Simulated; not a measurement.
# Ta2Lu6, PBE: a self-consistent calculation at fixed positions

Program: an electronic-structure code (development build), plane waves with its own PAW datasets. The cell is a known structure type with other elements put in, at an estimated volume. It was generated, and needn't be a real material.

## Input

Lengths are in Å, energies in eV and positions fractional. Keys for the starting density, mixing and convergence are left out.

```yaml
crystal:
  lattice:
    - [6.234303, 0.0, 0.0]
    - [0.0, 5.185086, 0.0]
    - [0.0, 0.0, 5.538892]
  atoms:
    - { symbol: Ta, position: [0.0, 0.0, 0.667] }
    - { symbol: Ta, position: [0.5, 0.5, 0.333] }
    - { symbol: Lu, position: [0.0, 0.5, 0.333] }
    - { symbol: Lu, position: [0.5, 0.0, 0.667] }
    - { symbol: Lu, position: [0.25, 0.0, 0.167] }
    - { symbol: Lu, position: [0.75, 0.0, 0.167] }
    - { symbol: Lu, position: [0.75, 0.5, 0.833] }
    - { symbol: Lu, position: [0.25, 0.5, 0.833] }
kpoints:
  mp_grid: { grid: [3, 4, 3], shift: [0.5, 0.0, 0.5] }
magnetization:
  spin_polarized: false
scf:
  occupations: { method: methfessel_paxton, width: 0.0284 }
  lower_state_search: "off"
hamiltonian:
  pseudopotentials: { kind: paw }
  xc: pbe
basis:
  ecutwfc: 420
```

## Result

- Free energy: -108256.6684 eV per cell, -13532.0835 eV per atom (its zero depends on the PAW datasets)
- Energy extrapolated to zero smearing: -108256.6685 eV per cell
- Valence electrons: 176
- k-points at the start of the run: 12
- Spin: not polarised

Electrons near each atom are the smooth valence density's integral over a sphere (radii in Å: Ta 1.40, Lu 1.40). The spheres may overlap, only waves up to 11 Å⁻¹ are summed, and the values aren't ionic charges.

| Atom | Electrons |
|---|---|
| Ta 1 | 11.15 |
| Ta 2 | 11.15 |
| Lu 3 | 23.13 |
| Lu 4 | 23.13 |
| Lu 5 | 23.13 |
| Lu 6 | 23.13 |
| Lu 7 | 23.13 |
| Lu 8 | 23.13 |

Long-wave Fourier components of the smooth valence density, as its integral over the cell times exp(-iG·r), in electrons:

| h k l | d, Å | Re | Im |
|---|---|---|---|
| 0 0 1 | 5.539 | 11.5 | 0.00 |
| 1 0 1 | 4.141 | 0.00 | -19.4 |
| 1 0 -1 | 4.141 | 0.00 | 19.4 |
| 1 1 0 | 3.986 | -22.2 | 0.00 |
| 1 -1 0 | 3.986 | -22.2 | 0.00 |
| 0 1 1 | 3.785 | 0.00 | -19.1 |
| 0 1 -1 | 3.785 | 0.00 | 19.1 |
| 1 1 1 | 3.236 | 10.8 | 0.00 |
| 1 1 -1 | 3.236 | 10.8 | 0.00 |
| 1 -1 1 | 3.236 | 10.8 | 0.00 |
| 1 -1 -1 | 3.236 | 10.8 | 0.00 |
| 2 0 0 | 3.117 | -21.6 | 0.00 |
| 0 0 2 | 2.769 | -55.4 | 0.00 |
| 2 0 1 | 2.716 | -54.1 | 0.00 |

This state isn't known to be the ground state.
